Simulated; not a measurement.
# Eu2Bi2Se2F2, r2SCAN: a self-consistent calculation at fixed positions

Program: an electronic-structure code (development build), plane waves with its own PAW datasets. The cell is a known structure type with other elements put in, then strained and with its atoms displaced. It was generated, and needn't be a real material.

## Input

Lengths are in Å, energies in eV and positions fractional. Keys for the starting density, mixing and convergence are left out.

```yaml
crystal:
  lattice:
    - [4.270564, -0.002745, -0.050186]
    - [-0.002745, 4.282879, -0.013576]
    - [-0.111363, -0.030126, 9.74361]
  atoms:
    - { symbol: Eu, position: [0.25178, 0.301953, 0.34438] }
    - { symbol: Eu, position: [0.756158, 0.762634, 0.651459] }
    - { symbol: Bi, position: [0.711073, 0.220101, 0.961383] }
    - { symbol: Bi, position: [0.278474, 0.725119, 0.009453] }
    - { symbol: Se, position: [0.791008, 0.768721, 0.201134] }
    - { symbol: Se, position: [0.237545, 0.222712, 0.789395] }
    - { symbol: F, position: [0.779376, 0.204237, 0.509211] }
    - { symbol: F, position: [0.225626, 0.807593, 0.506334] }
kpoints:
  mp_grid: { grid: [4, 4, 2], shift: [0.5, 0.0, 0.0] }
magnetization:
  spin_polarized: false
scf:
  occupations: { method: fermi_dirac }
  lower_state_search: standard
hamiltonian:
  pseudopotentials: { kind: paw }
  xc: r2scan
basis:
  ecutwfc: 500
```

## Result

- Free energy: -54950.9338 eV per cell, -6868.8667 eV per atom (its zero depends on the PAW datasets)
- Energy extrapolated to zero smearing: -54950.7829 eV per cell
- Valence electrons: 110
- k-points at the start of the run: 16
- Spin: not polarised

Electrons near each atom are the smooth valence density's integral over a sphere (radii in Å: Eu 1.40, Bi 1.40, Se 1.40, F 0.96). The spheres may overlap, only waves up to 11 Å⁻¹ are summed, and the values aren't ionic charges.

| Atom | Electrons |
|---|---|
| Eu 1 | 14.60 |
| Eu 2 | 14.64 |
| Bi 3 | 13.02 |
| Bi 4 | 12.94 |
| Se 5 | 15.15 |
| Se 6 | 15.25 |
| F 7 | 6.72 |
| F 8 | 6.72 |

Long-wave Fourier components of the smooth valence density, as its integral over the cell times exp(-iG·r), in electrons:

| h k l | d, Å | Re | Im |
|---|---|---|---|
| 0 0 1 | 9.742 | 4.18 | 3.20 |
| 0 0 2 | 4.871 | 1.72 | 1.07 |
| 0 1 0 | 4.283 | 5.19 | 0.66 |
| 1 0 0 | 4.270 | 2.40 | -0.54 |
| 1 0 -1 | 3.944 | -6.88 | 2.06 |
| 0 1 -1 | 3.930 | -9.61 | -4.67 |
| 0 1 1 | 3.912 | 7.24 | 5.92 |
| 1 0 1 | 3.878 | -3.46 | -1.99 |
| 1 0 -2 | 3.248 | -31.1 | 3.11 |
| 0 0 3 | 3.247 | 6.76 | 5.18 |
| 0 1 -2 | 3.226 | -33.2 | 4.82 |
| 0 1 2 | 3.206 | 36.9 | -1.33 |
| 1 0 2 | 3.175 | 21.3 | -2.22 |
| 1 -1 0 | 3.026 | 15.6 | 2.78 |

This state isn't known to be the ground state.
